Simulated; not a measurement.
# Sb4V2F10, r2SCAN +U: a self-consistent calculation at fixed positions

Program: an electronic-structure code (development build), plane waves with its own PAW datasets. The cell is a known structure type with other elements put in, then strained and with its atoms displaced. It was generated, and needn't be a real material.

## Input

Lengths are in Å, energies in eV and positions fractional. Keys for the starting density, mixing and convergence are left out.

```yaml
crystal:
  lattice:
    - [0.000369, 5.13881, 0.027338]
    - [9.844292, -2.568712, 0.10279]
    - [0.469429, -0.03121, -5.70069]
  atoms:
    - { symbol: Sb, position: [0.894346, 0.308344, 0.852443] }
    - { symbol: Sb, position: [0.520284, 0.671008, 0.671767] }
    - { symbol: Sb, position: [0.10244, 0.687325, 0.125165] }
    - { symbol: Sb, position: [0.510096, 0.345869, 0.358905] }
    - { symbol: V, position: [0.367433, 0.006136, 0.732152] }
    - { symbol: V, position: [0.612619, 0.003644, 0.277774] }
    - { symbol: F, position: [0.003698, 0.99382, 0.706694] }
    - { symbol: F, position: [0.979894, 0.998118, 0.244165] }
    - { symbol: F, position: [0.542485, 0.153797, 0.986732] }
    - { symbol: F, position: [0.396536, 0.820943, 0.527323] }
    - { symbol: F, position: [0.412607, 0.841177, 0.006998] }
    - { symbol: F, position: [0.595434, 0.137847, 0.454336] }
    - { symbol: F, position: [0.611933, 0.399985, 0.61867] }
    - { symbol: F, position: [0.177327, 0.59911, 0.848755] }
    - { symbol: F, position: [0.401583, 0.610207, 0.372337] }
    - { symbol: F, position: [0.778591, 0.414309, 0.161178] }
kpoints:
  mp_grid: { grid: [4, 2, 3], shift: [0.5, 0.0, 0.0] }
magnetization:
  spin_polarized: false
scf:
  occupations: { method: fermi_dirac }
  lower_state_search: "off"
hamiltonian:
  pseudopotentials: { kind: paw }
  xc: r2scan
  hubbard:
    projectors: all-electron-ortho-atomic
    sites: [{ species: V, l: d, u: 2.89, j: 0.88 }]
basis:
  ecutwfc: 500
```

## Result

- Free energy: -39911.7879 eV per cell, -2494.4867 eV per atom (its zero depends on the PAW datasets)
- Energy extrapolated to zero smearing: -39911.5646 eV per cell
- Valence electrons: 156
- k-points at the start of the run: 12
- Spin: not polarised

Electrons near each atom are the smooth valence density's integral over a sphere (radii in Å: Sb 1.40, V 1.40, F 0.96). The spheres may overlap, only waves up to 11 Å⁻¹ are summed, and the values aren't ionic charges.

| Atom | Electrons |
|---|---|
| Sb 1 | 12.95 |
| Sb 2 | 13.44 |
| Sb 3 | 13.16 |
| Sb 4 | 14.42 |
| V 5 | 12.12 |
| V 6 | 12.48 |
| F 7 | 6.72 |
| F 8 | 6.70 |
| F 9 | 6.73 |
| F 10 | 6.80 |
| F 11 | 6.76 |
| F 12 | 6.83 |
| F 13 | 6.99 |
| F 14 | 6.83 |
| F 15 | 6.79 |
| F 16 | 6.88 |

Eigenvalues of the Hubbard occupation matrices (for one spin):

- V 5 3d: 0.06 0.09 0.12 0.62 0.89
- V 6 3d: 0.06 0.10 0.14 0.61 0.85

Long-wave Fourier components of the smooth valence density, as its integral over the cell times exp(-iG·r), in electrons:

| h k l | d, Å | Re | Im |
|---|---|---|---|
| 0 1 0 | 9.821 | 6.09 | 2.06 |
| 0 0 1 | 5.706 | -3.76 | 1.36 |
| 0 1 1 | 5.091 | -3.89 | 1.62 |
| 1 0 0 | 4.972 | -34.5 | 1.23 |
| 1 -1 0 | 4.970 | -38.3 | -3.32 |
| 0 2 0 | 4.910 | 4.54 | -2.12 |
| 0 1 -1 | 4.789 | 0.31 | 1.95 |
| 1 1 0 | 4.044 | 27.7 | -1.77 |
| 1 -2 0 | 4.040 | 18.0 | 1.48 |
| 0 2 1 | 3.858 | -5.02 | -6.73 |
| 1 -1 -1 | 3.801 | -16.9 | -2.76 |
| 1 0 1 | 3.762 | 38.9 | -1.13 |
| 1 0 -1 | 3.735 | 20.8 | -5.51 |
| 1 -1 1 | 3.696 | -29.4 | -1.07 |

This state isn't known to be the ground state.
